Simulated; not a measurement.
# Er2Ir4, PBE: a self-consistent calculation at fixed positions

Program: an electronic-structure code (development build), plane waves with its own PAW datasets. The cell is strained, with displaced atoms. It was generated, and needn't be a real material.

## Input

Lengths are in Å, energies in eV and positions fractional. Keys for the starting density, mixing and convergence are left out.

```yaml
crystal:
  lattice:
    - [-0.229, 3.64962, 3.757408]
    - [3.753184, -0.289886, 3.818294]
    - [3.569248, 3.526569, -0.10595]
  atoms:
    - { symbol: Er, position: [0.952203, 0.985777, 0.999579] }
    - { symbol: Er, position: [0.246368, 0.28613, 0.259642] }
    - { symbol: Ir, position: [0.603565, 0.669584, 0.592095] }
    - { symbol: Ir, position: [0.101705, 0.638477, 0.625657] }
    - { symbol: Ir, position: [0.64249, 0.638411, 0.067044] }
    - { symbol: Ir, position: [0.655098, 0.098252, 0.596581] }
kpoints:
  mp_grid: { grid: [4, 4, 4], shift: [0.0, 0.0, 0.5] }
magnetization:
  spin_polarized: false
scf:
  occupations: { method: fermi_dirac }
  lower_state_search: "off"
hamiltonian:
  pseudopotentials: { kind: paw }
  xc: pbe
basis:
  ecutwfc: 420
```

## Result

- Free energy: -71915.6673 eV per cell, -11985.9445 eV per atom (its zero depends on the PAW datasets)
- Energy extrapolated to zero smearing: -71915.0880 eV per cell
- Valence electrons: 112
- k-points at the start of the run: 32
- Spin: not polarised

Electrons near each atom are the smooth valence density's integral over a sphere (radii in Å: Er 1.40, Ir 1.40). The spheres may overlap, only waves up to 11 Å⁻¹ are summed, and the values aren't ionic charges.

| Atom | Electrons |
|---|---|
| Er 1 | 20.22 |
| Er 2 | 20.12 |
| Ir 3 | 16.32 |
| Ir 4 | 16.22 |
| Ir 5 | 16.31 |
| Ir 6 | 16.23 |

Long-wave Fourier components of the smooth valence density, as its integral over the cell times exp(-iG·r), in electrons:

| h k l | d, Å | Re | Im |
|---|---|---|---|
| 0 1 0 | 4.573 | 1.07 | 8.48 |
| 1 0 0 | 4.476 | 1.86 | 8.86 |
| 0 0 1 | 4.279 | -2.31 | 0.88 |
| 1 1 1 | 4.122 | 5.65 | 2.67 |
| 1 1 0 | 3.838 | -5.51 | 10.1 |
| 0 1 1 | 3.758 | -8.71 | 5.12 |
| 1 0 1 | 3.713 | -1.55 | 5.72 |
| 1 -1 0 | 2.800 | 26.9 | 11.0 |
| 0 1 -1 | 2.731 | 26.7 | -1.96 |
| 1 0 -1 | 2.706 | 26.7 | 4.04 |
| 1 2 1 | 2.664 | 24.1 | -0.53 |
| 2 1 1 | 2.611 | 23.0 | 2.10 |
| 1 1 2 | 2.507 | 24.6 | -2.40 |
| 1 2 0 | 2.347 | 28.2 | 23.5 |

This state isn't known to be the ground state.
